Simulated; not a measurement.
# Cs2Sm2Mn2Se6, r2SCAN: a self-consistent calculation at fixed positions

Program: an electronic-structure code (development build), plane waves with its own PAW datasets. The cell is strained, with displaced atoms. It was generated, and needn't be a real material.

## Input

Lengths are in Å, energies in eV and positions fractional. Keys for the starting density, mixing and convergence are left out.

```yaml
crystal:
  lattice:
    - [4.233121, -0.027469, 0.05027]
    - [2.167205, -7.907777, -0.134424]
    - [-0.132383, -0.227905, -11.312901]
  atoms:
    - { symbol: Cs, position: [0.737753, 0.517481, 0.749664] }
    - { symbol: Cs, position: [0.271696, 0.474228, 0.249639] }
    - { symbol: Sm, position: [0.996604, 0.997832, 0.00231] }
    - { symbol: Sm, position: [0.993906, 0.991851, 0.500927] }
    - { symbol: Mn, position: [0.469243, 0.077669, 0.749133] }
    - { symbol: Mn, position: [0.54333, 0.915875, 0.251274] }
    - { symbol: Se, position: [0.372547, 0.241687, 0.941211] }
    - { symbol: Se, position: [0.620447, 0.754906, 0.444928] }
    - { symbol: Se, position: [0.62607, 0.757707, 0.05874] }
    - { symbol: Se, position: [0.38524, 0.244036, 0.555591] }
    - { symbol: Se, position: [0.048407, 0.894591, 0.750383] }
    - { symbol: Se, position: [0.936252, 0.112456, 0.248169] }
kpoints:
  mp_grid: { grid: [5, 3, 2], shift: [0.0, 0.5, 0.0] }
magnetization:
  spin_polarized: false
scf:
  occupations: { method: fermi_dirac }
  lower_state_search: standard
hamiltonian:
  pseudopotentials: { kind: paw }
  xc: r2scan
basis:
  ecutwfc: 500
```

## Result

- Free energy: -68567.8322 eV per cell, -5713.9860 eV per atom (its zero depends on the PAW datasets)
- Energy extrapolated to zero smearing: -68567.5957 eV per cell
- Valence electrons: 176
- k-points at the start of the run: 16
- Spin: not polarised

Electrons near each atom are the smooth valence density's integral over a sphere (radii in Å: Cs 1.40, Sm 1.40, Mn 1.40, Se 1.40). The spheres may overlap, only waves up to 11 Å⁻¹ are summed, and the values aren't ionic charges.

| Atom | Electrons |
|---|---|
| Cs 1 | 6.69 |
| Cs 2 | 6.69 |
| Sm 3 | 13.63 |
| Sm 4 | 13.63 |
| Mn 5 | 14.21 |
| Mn 6 | 14.18 |
| Se 7 | 15.07 |
| Se 8 | 15.10 |
| Se 9 | 15.09 |
| Se 10 | 15.06 |
| Se 11 | 15.11 |
| Se 12 | 15.07 |

Long-wave Fourier components of the smooth valence density, as its integral over the cell times exp(-iG·r), in electrons:

| h k l | d, Å | Re | Im |
|---|---|---|---|
| 0 0 1 | 11.303 | -0.21 | -0.08 |
| 0 1 0 | 7.889 | 64.2 | 0.50 |
| 0 1 1 | 6.596 | 14.0 | -0.07 |
| 0 1 -1 | 6.349 | -13.0 | -1.18 |
| 0 0 2 | 5.652 | 1.38 | -0.84 |
| 0 1 2 | 4.685 | -6.22 | 0.54 |
| 0 1 -2 | 4.509 | -7.50 | 1.70 |
| 1 1 0 | 4.101 | -14.6 | 2.61 |
| 1 0 0 | 4.074 | -15.5 | 3.05 |
| 0 2 0 | 3.944 | -2.75 | 1.87 |
| 1 0 -1 | 3.874 | -16.1 | -0.83 |
| 1 1 -1 | 3.871 | 17.1 | -0.73 |
| 1 1 1 | 3.840 | -18.5 | -1.11 |
| 1 0 1 | 3.792 | 18.8 | -0.30 |

This state isn't known to be the ground state.
